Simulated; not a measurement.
# O3VCu, PBE: a self-consistent calculation at fixed positions

Program: an electronic-structure code (development build), plane waves with its own PAW datasets. The cell is strained, with displaced atoms. It was generated, and needn't be a real material.

## Input

Lengths are in Å, energies in eV and positions fractional. Keys for the starting density, mixing and convergence are left out.

```yaml
crystal:
  lattice:
    - [5.000364, 0.069833, 0.045691]
    - [2.459502, 4.884639, 0.054657]
    - [-2.369456, 1.140429, 4.202048]
  atoms:
    - { symbol: O, position: [0.357226, 0.224781, 0.970805] }
    - { symbol: V, position: [0.211074, 0.940167, 0.861514] }
    - { symbol: O, position: [0.002303, 0.762094, 0.567232] }
    - { symbol: O, position: [0.256939, 0.766988, 0.20147] }
    - { symbol: Cu, position: [0.221568, 0.416964, 0.363947] }
kpoints:
  mp_grid: { grid: [5, 4, 4], shift: [0.5, 0.0, 0.0] }
magnetization:
  spin_polarized: false
scf:
  occupations: { method: cold, width: 0.0793 }
  lower_state_search: "off"
hamiltonian:
  pseudopotentials: { kind: paw }
  xc: pbe
basis:
  ecutwfc: 420
```

## Result

- Free energy: -11234.6770 eV per cell, -2246.9354 eV per atom (its zero depends on the PAW datasets)
- Energy extrapolated to zero smearing: -11234.6794 eV per cell
- Valence electrons: 50
- k-points at the start of the run: 42
- Spin: not polarised

Electrons near each atom are the smooth valence density's integral over a sphere (radii in Å: O 0.95, V 1.40, Cu 1.40). The spheres may overlap, only waves up to 11 Å⁻¹ are summed, and the values aren't ionic charges.

| Atom | Electrons |
|---|---|
| O 1 | 5.41 |
| V 2 | 12.46 |
| O 3 | 5.45 |
| O 4 | 5.50 |
| Cu 5 | 17.90 |

Long-wave Fourier components of the smooth valence density, as the integral over the cell of the density times exp(-iG·r), in electrons:

| h k l | d, Å | Re | Im |
|---|---|---|---|
| 0 1 0 | 4.664 | -3.07 | 0.90 |
| 0 0 1 | 4.216 | -2.38 | -6.72 |
| 1 1 0 | 4.192 | -3.73 | 11.6 |
| 1 0 -1 | 4.069 | 0.58 | -2.65 |
| 1 0 0 | 3.772 | 6.79 | -33.7 |
| 0 1 1 | 3.667 | 10.1 | 15.7 |
| 1 1 -1 | 3.655 | -4.57 | -21.2 |
| 0 1 -1 | 2.772 | 17.6 | -14.7 |
| 1 2 0 | 2.717 | 17.8 | -0.18 |
| 1 -1 -1 | 2.693 | -20.2 | -13.1 |
| 1 1 1 | 2.569 | 15.6 | -6.81 |
| 2 1 -1 | 2.498 | -12.3 | -5.04 |
| 1 0 -2 | 2.477 | -18.7 | 2.79 |
| 1 -1 0 | 2.386 | 2.45 | -1.41 |

This state isn't known to be the ground state.
